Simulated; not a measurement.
# Y2Ge2Be2, a composed functional: a self-consistent calculation at fixed positions

Program: an electronic-structure code (development build), plane waves with its own PAW datasets. The cell is a known structure type with other elements put in, at an estimated volume, with no exact symmetry. It was generated, and needn't be a real material.

## Input

Lengths are in Å, energies in eV and positions fractional. Keys for the starting density, mixing and convergence are left out.

```yaml
crystal:
  lattice:
    - [3.77675597, 0.01599339, 0.00354433]
    - [1.86776641, -4.75900428, -0.06283555]
    - [-0.00504457, -0.07134845, -5.33487397]
  atoms:
    - { symbol: "Y", position: [0.299888, 0.39982, 0.756915] }
    - { symbol: "Y", position: [0.705471, 0.592537, 0.263617] }
    - { symbol: Ge, position: [0.576106, 0.805709, 0.743738] }
    - { symbol: Ge, position: [0.382312, 0.216984, 0.260521] }
    - { symbol: Be, position: [0.992958, 0.992957, 0.015601] }
    - { symbol: Be, position: [0.006447, 0.002109, 0.482456] }
kpoints:
  mp_grid: { grid: [3, 3, 2], shift: [0, 0, 0] }
magnetization:
  spin_polarized: false
scf:
  occupations: { method: gaussian, width: 0.1373 }
hamiltonian:
  pseudopotentials: { kind: paw }
  xc: { preset: r2scan0, exx: 0.09 }
basis:
  ecutwfc: 500
```

## Result

The hybrid ran on the mesh above. Its free energy and density were then corrected to a 5×4×4 mesh, by adding the change that an r2SCAN run showed between the two meshes.

- Free energy: -16512.3213 eV per cell, -2752.0536 eV per atom (its zero depends on the PAW datasets)
- Valence electrons: 54
- k-points at the start of the run: 10
- Spin: not polarised

Electrons near each atom are the smooth valence density's integral over a sphere (radii in Å: Y 1.40, Ge 1.40, Be 1.31). The spheres may overlap, only waves up to 11 Å⁻¹ are summed, and the values aren't ionic charges.

| Atom | Electrons |
|---|---|
| Y 1 | 9.11 |
| Y 2 | 9.19 |
| Ge 3 | 13.33 |
| Ge 4 | 13.41 |
| Be 5 | 1.80 |
| Be 6 | 1.91 |

Long-wave Fourier components of the smooth valence density, as its integral over the cell times exp(-iG·r), in electrons:

| h k l | d, Å | Re | Im |
|---|---|---|---|
| 0 0 1 | 5.333 | -1.65 | -0.27 |
| 0 1 0 | 4.766 | -4.05 | -0.72 |
| 0 1 1 | 3.602 | -13.3 | 1.35 |
| 1 0 0 | 3.521 | -19.2 | -2.22 |
| 0 1 -1 | 3.507 | 13.1 | -1.56 |
| 1 1 0 | 3.501 | -18.4 | -0.99 |
| 1 0 -1 | 2.954 | 1.95 | 1.43 |
| 1 1 1 | 2.938 | 3.23 | 1.11 |
| 1 0 1 | 2.923 | -0.33 | -2.09 |
| 1 1 -1 | 2.916 | -1.61 | 0.09 |
| 0 0 2 | 2.667 | -26.2 | 1.66 |
| 1 -1 0 | 2.442 | 12.2 | 0.87 |
| 1 2 0 | 2.421 | 13.4 | 0.18 |
| 0 2 0 | 2.383 | -11.0 | 2.16 |

This state isn't known to be the ground state.
